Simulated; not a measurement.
# LuAs2S6K2, r2SCAN: a self-consistent calculation at fixed positions

Program: an electronic-structure code (development build), plane waves with its own PAW datasets. The cell is a known structure type with other elements put in, then strained and with its atoms displaced. It was generated, and needn't be a real material.

## Input

Lengths are in Å, energies in eV and positions fractional. Keys for the starting density, mixing and convergence are left out.

```yaml
crystal:
  lattice:
    - [3.375408, 5.875323, -0.003948]
    - [-3.402114, 5.890742, -0.024167]
    - [0.021684, -0.017409, 7.242654]
  atoms:
    - { symbol: Lu, position: [0.992726, 0.01315, 0.006557] }
    - { symbol: As, position: [0.325734, 0.334847, 0.066755] }
    - { symbol: As, position: [0.650467, 0.665331, 0.932979] }
    - { symbol: S, position: [0.116204, 0.213811, 0.227081] }
    - { symbol: S, position: [0.663948, 0.111082, 0.212652] }
    - { symbol: S, position: [0.209553, 0.669969, 0.217641] }
    - { symbol: S, position: [0.883512, 0.781836, 0.773611] }
    - { symbol: S, position: [0.322561, 0.896315, 0.773719] }
    - { symbol: S, position: [0.776841, 0.34598, 0.779389] }
    - { symbol: K, position: [0.324706, 0.339396, 0.605254] }
    - { symbol: K, position: [0.666352, 0.66587, 0.397541] }
kpoints:
  mp_grid: { grid: [3, 3, 3], shift: [0.0, 0.5, 0.0] }
magnetization:
  spin_polarized: false
scf:
  occupations: { method: fermi_dirac }
  lower_state_search: "off"
hamiltonian:
  pseudopotentials: { kind: paw }
  xc: r2scan
basis:
  ecutwfc: 500
```

## Result

- Free energy: -33003.5362 eV per cell, -3000.3215 eV per atom (its zero depends on the PAW datasets)
- Energy extrapolated to zero smearing: -33003.4378 eV per cell
- Valence electrons: 109
- k-points at the start of the run: 14
- Spin: not polarised

Electrons near each atom are the smooth valence density's integral over a sphere (radii in Å: Lu 1.40, As 1.40, S 1.32, K 1.40). The spheres may overlap, only waves up to 11 Å⁻¹ are summed, and the values aren't ionic charges.

| Atom | Electrons |
|---|---|
| Lu 1 | 23.10 |
| As 2 | 14.09 |
| As 3 | 14.10 |
| S 4 | 5.39 |
| S 5 | 5.39 |
| S 6 | 5.37 |
| S 7 | 5.27 |
| S 8 | 5.34 |
| S 9 | 5.43 |
| K 10 | 7.82 |
| K 11 | 7.81 |

Long-wave Fourier components of the smooth valence density, as its integral over the cell times exp(-iG·r), in electrons:

| h k l | d, Å | Re | Im |
|---|---|---|---|
| 0 0 1 | 7.242 | 41.1 | -0.71 |
| 0 1 0 | 5.884 | 5.61 | -1.55 |
| 1 1 0 | 5.883 | 6.28 | -1.88 |
| 1 0 0 | 5.861 | 5.98 | -0.32 |
| 0 1 -1 | 4.584 | 23.5 | -0.66 |
| 1 1 -1 | 4.577 | 8.05 | -0.67 |
| 1 0 1 | 4.562 | 6.84 | -1.03 |
| 1 1 1 | 4.556 | 24.7 | -1.32 |
| 0 1 1 | 4.550 | 7.42 | -3.31 |
| 1 0 -1 | 4.550 | 22.2 | 1.79 |
| 0 0 2 | 3.621 | 17.4 | -2.24 |
| 1 2 0 | 3.401 | 43.2 | -0.49 |
| 1 -1 0 | 3.389 | 43.8 | 3.46 |
| 2 1 0 | 3.388 | 43.6 | 3.49 |

This state isn't known to be the ground state.
